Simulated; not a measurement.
# CsIN3O6F, r2SCAN: a self-consistent calculation at fixed positions

Program: an electronic-structure code (development build), plane waves with its own PAW datasets. The cell is a crystal's, with a point defect. It was generated, and needn't be a real material.

## Input

Lengths are in Å, energies in eV and positions fractional. Keys for the starting density, mixing and convergence are left out.

```yaml
crystal:
  lattice:
    - [5.778057, 0.062005, -0.03031]
    - [0.062005, 5.66544, 0.253576]
    - [-0.03031, 0.253576, 5.895754]
  atoms:
    - { symbol: Cs, position: [0.986978, 0.993646, 0.018471] }
    - { symbol: I, position: [0.499128, 0.507307, 0.50933] }
    - { symbol: "N", position: [0.004027, 0.510198, 0.507708] }
    - { symbol: "N", position: [0.485359, 0.004698, 0.487669] }
    - { symbol: "N", position: [0.500594, 0.510564, 0.960718] }
    - { symbol: O, position: [0.00515, 0.235716, 0.508055] }
    - { symbol: O, position: [0.024775, 0.781652, 0.502105] }
    - { symbol: O, position: [0.504331, 0.98053, 0.245491] }
    - { symbol: O, position: [0.492889, 0.006133, 0.75736] }
    - { symbol: O, position: [0.250025, 0.511874, 0.000651] }
    - { symbol: O, position: [0.738755, 0.503117, 0.999999] }
    - { symbol: F, position: [0.754931, 0.845102, 0.513504] }
kpoints:
  mp_grid: { grid: [3, 3, 3], shift: [0.5, 0.0, 0.0] }
magnetization:
  spin_polarized: false
scf:
  occupations: { method: gaussian, width: 0.2762 }
  lower_state_search: "off"
hamiltonian:
  pseudopotentials: { kind: paw }
  xc: r2scan
basis:
  ecutwfc: 500
```

## Result

- Free energy: -18557.9264 eV per cell, -1546.4939 eV per atom (its zero depends on the PAW datasets)
- Energy extrapolated to zero smearing: -18557.7257 eV per cell
- Valence electrons: 84
- k-points at the start of the run: 14
- Spin: not polarised

Electrons near each atom are the smooth valence density's integral over a sphere (radii in Å: Cs 1.40, I 1.40, N 1.02, O 0.95, F 0.96). The spheres may overlap, only waves up to 11 Å⁻¹ are summed, and the values aren't ionic charges.

| Atom | Electrons |
|---|---|
| Cs 1 | 6.69 |
| I 2 | 14.86 |
| N 3 | 4.57 |
| N 4 | 4.68 |
| N 5 | 4.90 |
| O 6 | 5.39 |
| O 7 | 5.45 |
| O 8 | 5.52 |
| O 9 | 5.38 |
| O 10 | 5.46 |
| O 11 | 5.56 |
| F 12 | 6.69 |

Long-wave Fourier components of the smooth valence density, as its integral over the cell times exp(-iG·r), in electrons:

| h k l | d, Å | Re | Im |
|---|---|---|---|
| 0 0 1 | 5.878 | -18.6 | 1.98 |
| 1 0 0 | 5.777 | -12.5 | 5.26 |
| 0 1 0 | 5.648 | -6.91 | 7.46 |
| 0 1 1 | 4.264 | -0.15 | -6.95 |
| 1 0 -1 | 4.145 | 2.78 | -2.74 |
| 1 0 1 | 4.096 | 2.46 | -5.67 |
| 1 1 0 | 4.085 | 1.06 | 2.53 |
| 1 -1 0 | 3.994 | 9.16 | 4.04 |
| 0 1 -1 | 3.905 | -1.54 | -2.26 |
| 1 1 1 | 3.444 | 5.21 | -1.59 |
| 1 -1 -1 | 3.417 | -3.66 | -4.23 |
| 1 1 -1 | 3.271 | 5.67 | -3.13 |
| 1 -1 1 | 3.201 | -2.71 | -1.10 |
| 0 0 2 | 2.939 | 34.3 | -1.47 |

This state isn't known to be the ground state.
